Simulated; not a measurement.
# Ag2O2Se2La2, r2SCAN0: a self-consistent calculation at fixed positions

Program: an electronic-structure code (development build), plane waves with its own PAW datasets. The cell is a known structure type with other elements put in, then strained and with its atoms displaced. It was generated, and needn't be a real material.

## Input

Lengths are in Å, energies in eV and positions fractional. Keys for the starting density, mixing and convergence are left out.

```yaml
crystal:
  lattice:
    - [4.157547, 0.023248, -0.006378]
    - [0.023248, 4.170772, 0.002229]
    - [-0.014234, 0.004976, 9.296208]
  atoms:
    - { symbol: Ag, position: [0.731584, 0.260364, 0.513606] }
    - { symbol: Ag, position: [0.267075, 0.707032, 0.511687] }
    - { symbol: O, position: [0.768946, 0.293867, 0.994917] }
    - { symbol: O, position: [0.239176, 0.718774, 0.013933] }
    - { symbol: Se, position: [0.293566, 0.294637, 0.690456] }
    - { symbol: Se, position: [0.75733, 0.754292, 0.300311] }
    - { symbol: La, position: [0.235505, 0.255115, 0.146206] }
    - { symbol: La, position: [0.767551, 0.746426, 0.864108] }
kpoints:
  mp_grid: { grid: [3, 3, 1], shift: [0, 0, 0] }
magnetization:
  spin_polarized: false
scf:
  occupations: { method: fermi_dirac }
hamiltonian:
  pseudopotentials: { kind: paw }
  xc: r2scan0
total_charge: -1
basis:
  ecutwfc: 500
```

## Result

The hybrid ran on the mesh above. Its free energy and density were then corrected to a 4×4×2 mesh, by adding the change that an r2SCAN run showed between the two meshes.

- Free energy: -39825.2194 eV per cell, -4978.1524 eV per atom (its zero depends on the PAW datasets)
- Valence electrons: 105
- k-points at the start of the run: 5
- Spin: not polarised

Electrons near each atom are the smooth valence density's integral over a sphere (radii in Å: Ag 1.40, O 0.95, Se 1.40, La 1.40). The spheres may overlap, only waves up to 11 Å⁻¹ are summed, and the values aren't ionic charges.

| Atom | Electrons |
|---|---|
| Ag 1 | 18.20 |
| Ag 2 | 18.22 |
| O 3 | 5.76 |
| O 4 | 5.75 |
| Se 5 | 15.35 |
| Se 6 | 15.17 |
| La 7 | 8.18 |
| La 8 | 8.21 |

Long-wave Fourier components of the smooth valence density, as its integral over the cell times exp(-iG·r), in electrons:

| h k l | d, Å | Re | Im |
|---|---|---|---|
| 0 0 1 | 9.296 | -22.5 | 1.84 |
| 0 0 2 | 4.648 | 18.7 | -6.66 |
| 0 1 0 | 4.171 | -11.1 | 0.15 |
| 1 0 0 | 4.157 | -4.04 | 0.48 |
| 0 1 1 | 3.807 | 18.6 | -2.49 |
| 0 1 -1 | 3.804 | -12.0 | 5.18 |
| 1 0 -1 | 3.800 | -7.76 | 4.70 |
| 1 0 1 | 3.791 | 19.7 | -3.12 |
| 0 1 2 | 3.106 | -25.7 | 2.05 |
| 1 0 -2 | 3.103 | 22.6 | -3.49 |
| 0 1 -2 | 3.103 | 17.0 | -4.01 |
| 0 0 3 | 3.099 | -4.27 | 7.77 |
| 1 0 2 | 3.094 | -23.1 | 2.26 |
| 1 1 0 | 2.961 | 5.79 | 8.73 |

This state isn't known to be the ground state.
